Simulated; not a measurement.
# ScAu, a composed functional: a self-consistent calculation at fixed positions

Program: an electronic-structure code (development build), plane waves with its own PAW datasets. The cell matches entry 1510291 of the Crystallography Open Database, at 1.025 times its volume per atom.

## Input

Lengths are in Å, energies in eV and positions fractional. Keys for the starting density, mixing and convergence are left out.

```yaml
crystal:
  lattice:
    - [3.39821265, 0.0, 0.0]
    - [0.0, 3.39821265, 0.0]
    - [0.0, 0.0, 3.39821265]
  atoms:
    - { symbol: Sc, position: [0.5, 0.5, 0.5] }
    - { symbol: Au, position: [0.0, 0.0, 0.0] }
kpoints:
  mp_grid: { grid: [5, 5, 5], shift: [0.5, 0.5, 0.5] }
magnetization:
  spin_polarized: false
scf:
  occupations: { method: fermi_dirac }
  lower_state_search: "off"
hamiltonian:
  pseudopotentials: { kind: paw }
  xc: { exchange: { slater: 0.4, pbe: 0.6 }, correlation: lyp }
basis:
  ecutwfc: 420
```

## Result

- Free energy: -15094.7325 eV per cell, -7547.3663 eV per atom (its zero depends on the PAW datasets)
- Energy extrapolated to zero smearing: -15094.6899 eV per cell
- Valence electrons: 30
- k-points at the start of the run: 10
- Spin: not polarised

Electrons near each atom are the smooth valence density's integral over a sphere (radii in Å: Sc 1.40, Au 1.40). The spheres may overlap, only waves up to 11 Å⁻¹ are summed, and the values aren't ionic charges.

| Atom | Electrons |
|---|---|
| Sc 1 | 9.51 |
| Au 2 | 17.93 |

Long-wave Fourier components of the smooth valence density, as its integral over the cell times exp(-iG·r), in electrons:

| h k l | d, Å | Re | Im |
|---|---|---|---|
| 0 0 1 | 3.398 | 6.02 | 0.00 |
| 0 1 0 | 3.398 | 6.02 | 0.00 |
| 1 0 0 | 3.398 | 6.02 | 0.00 |
| 0 1 1 | 2.403 | 14.2 | 0.00 |
| 0 1 -1 | 2.403 | 14.2 | 0.00 |
| 1 0 1 | 2.403 | 14.2 | 0.00 |
| 1 0 -1 | 2.403 | 14.2 | 0.00 |
| 1 1 0 | 2.403 | 14.2 | 0.00 |
| 1 -1 0 | 2.403 | 14.2 | 0.00 |
| 1 1 1 | 1.962 | 2.71 | 0.00 |
| 1 1 -1 | 1.962 | 2.71 | 0.00 |
| 1 -1 1 | 1.962 | 2.71 | 0.00 |
| 1 -1 -1 | 1.962 | 2.71 | 0.00 |
| 0 0 2 | 1.699 | 8.19 | 0.00 |

This state isn't known to be the ground state.
